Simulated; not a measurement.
# GeBaBr2Se4, a composed functional: a self-consistent calculation at fixed positions

Program: an electronic-structure code (development build), plane waves with its own PAW datasets. The cell is a known structure type with other elements put in, then strained and with its atoms displaced. It was generated, and needn't be a real material.

## Input

Lengths are in Å, energies in eV and positions fractional. Keys for the starting density, mixing and convergence are left out.

```yaml
crystal:
  lattice:
    - [-3.695311, 3.806276, 4.323315]
    - [3.687118, -3.807325, 4.317231]
    - [3.687419, 3.799655, -4.324237]
  atoms:
    - { symbol: Ge, position: [0.513873, 0.507192, 0.018457] }
    - { symbol: Ba, position: [0.002246, 0.993888, 0.997137] }
    - { symbol: Br, position: [0.706303, 0.198976, 0.49953] }
    - { symbol: Br, position: [0.287437, 0.791659, 0.503078] }
    - { symbol: Se, position: [0.859121, 0.857425, 0.394983] }
    - { symbol: Se, position: [0.475818, 0.478354, 0.633737] }
    - { symbol: Se, position: [0.136307, 0.535449, 0.99787] }
    - { symbol: Se, position: [0.536314, 0.159817, 0.996449] }
kpoints:
  mp_grid: { grid: [2, 2, 2], shift: [0, 0, 0] }
magnetization:
  spin_polarized: false
scf:
  occupations: { method: gaussian, width: 0.013 }
hamiltonian:
  pseudopotentials: { kind: paw }
  xc:
    exchange: hjs_pbesol
    correlation: pbesol
    exx: { coeff: 0.276, omega: 0.212 }
basis:
  ecutwfc: 420
```

## Result

The hybrid ran on the mesh above. Its free energy and density were then corrected to a 3×3×4 mesh, by adding the change that a PBEsol run showed between the two meshes.

- Free energy: -37429.7689 eV per cell, -4678.7211 eV per atom (its zero depends on the PAW datasets)
- Valence electrons: 102
- k-points at the start of the run: 8
- Spin: not polarised

Electrons near each atom are the smooth valence density's integral over a sphere (radii in Å: Ge 1.40, Ba 1.40, Br 1.40, Se 1.40). The spheres may overlap, only waves up to 11 Å⁻¹ are summed, and the values aren't ionic charges.

| Atom | Electrons |
|---|---|
| Ge 1 | 12.89 |
| Ba 2 | 7.25 |
| Br 3 | 5.96 |
| Br 4 | 5.97 |
| Se 5 | 14.90 |
| Se 6 | 14.90 |
| Se 7 | 14.84 |
| Se 8 | 14.95 |

Long-wave Fourier components of the smooth valence density, as its integral over the cell times exp(-iG·r), in electrons:

| h k l | d, Å | Re | Im |
|---|---|---|---|
| 0 1 -1 | 5.710 | -20.6 | -1.20 |
| 1 0 0 | 5.708 | -17.7 | 2.24 |
| 1 0 -1 | 5.615 | -13.3 | 0.91 |
| 0 1 0 | 5.604 | -13.6 | 1.18 |
| 1 -1 0 | 5.300 | 14.7 | -2.21 |
| 0 0 1 | 5.289 | 15.5 | 1.18 |
| 1 1 -1 | 4.320 | -12.2 | -0.15 |
| 1 -1 1 | 3.803 | -13.6 | -2.03 |
| 1 -1 -1 | 3.687 | -13.3 | -2.27 |
| 2 0 -1 | 3.351 | 18.5 | -38.2 |
| 1 1 -2 | 3.348 | 17.1 | 38.6 |
| 0 2 -1 | 3.347 | 14.8 | -35.5 |
| 1 1 0 | 3.343 | 19.1 | 34.8 |
| 2 -1 0 | 3.151 | 0.06 | 24.8 |

This state isn't known to be the ground state.
